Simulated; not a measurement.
# PbZn, PBEsol: a self-consistent calculation at fixed positions

Program: an electronic-structure code (development build), plane waves with its own PAW datasets. The cell is a known structure type with other elements put in, at an estimated volume. It was generated, and needn't be a real material.

## Input

Lengths are in Å, energies in eV and positions fractional. Keys for the starting density, mixing and convergence are left out.

```yaml
crystal:
  lattice:
    - [0.0, 2.872282, 2.872282]
    - [2.872282, 0.0, 2.872282]
    - [2.872282, 2.872282, 0.0]
  atoms:
    - { symbol: Pb, position: [0.0, 0.0, 0.0] }
    - { symbol: Zn, position: [0.5, 0.5, 0.5] }
kpoints:
  mp_grid: { grid: [5, 5, 5], shift: [0.0, 0.0, 0.0] }
magnetization:
  spin_polarized: false
scf:
  occupations: { method: fermi_dirac }
  lower_state_search: "off"
hamiltonian:
  pseudopotentials: { kind: paw }
  xc: pbesol
basis:
  ecutwfc: 420
```

## Result

- Free energy: -15035.3967 eV per cell, -7517.6984 eV per atom (its zero depends on the PAW datasets)
- Energy extrapolated to zero smearing: -15035.3889 eV per cell
- Valence electrons: 26
- k-points at the start of the run: 10
- Spin: not polarised

Electrons near each atom are the smooth valence density's integral over a sphere (radii in Å: Pb 1.40, Zn 1.40). The spheres may overlap, only waves up to 11 Å⁻¹ are summed, and the values aren't ionic charges.

| Atom | Electrons |
|---|---|
| Pb 1 | 11.99 |
| Zn 2 | 11.19 |

Long-wave Fourier components of the smooth valence density, as its integral over the cell times exp(-iG·r), in electrons:

| h k l | d, Å | Re | Im |
|---|---|---|---|
| 0 0 1 | 3.317 | -0.64 | 0.00 |
| 0 1 0 | 3.317 | -0.64 | 0.00 |
| 1 0 0 | 3.317 | -0.64 | 0.00 |
| 1 1 1 | 3.317 | -0.64 | 0.00 |
| 0 1 1 | 2.872 | 15.3 | 0.00 |
| 1 0 1 | 2.872 | 15.3 | 0.00 |
| 1 1 0 | 2.872 | 15.3 | 0.00 |
| 0 1 -1 | 2.031 | 10.8 | 0.00 |
| 1 0 -1 | 2.031 | 10.8 | 0.00 |
| 1 1 2 | 2.031 | 10.8 | 0.00 |
| 1 2 1 | 2.031 | 10.8 | 0.00 |
| 1 -1 0 | 2.031 | 10.8 | 0.00 |
| 2 1 1 | 2.031 | 10.8 | 0.00 |
| 0 2 1 | 1.732 | -2.40 | 0.00 |

This state isn't known to be the ground state.
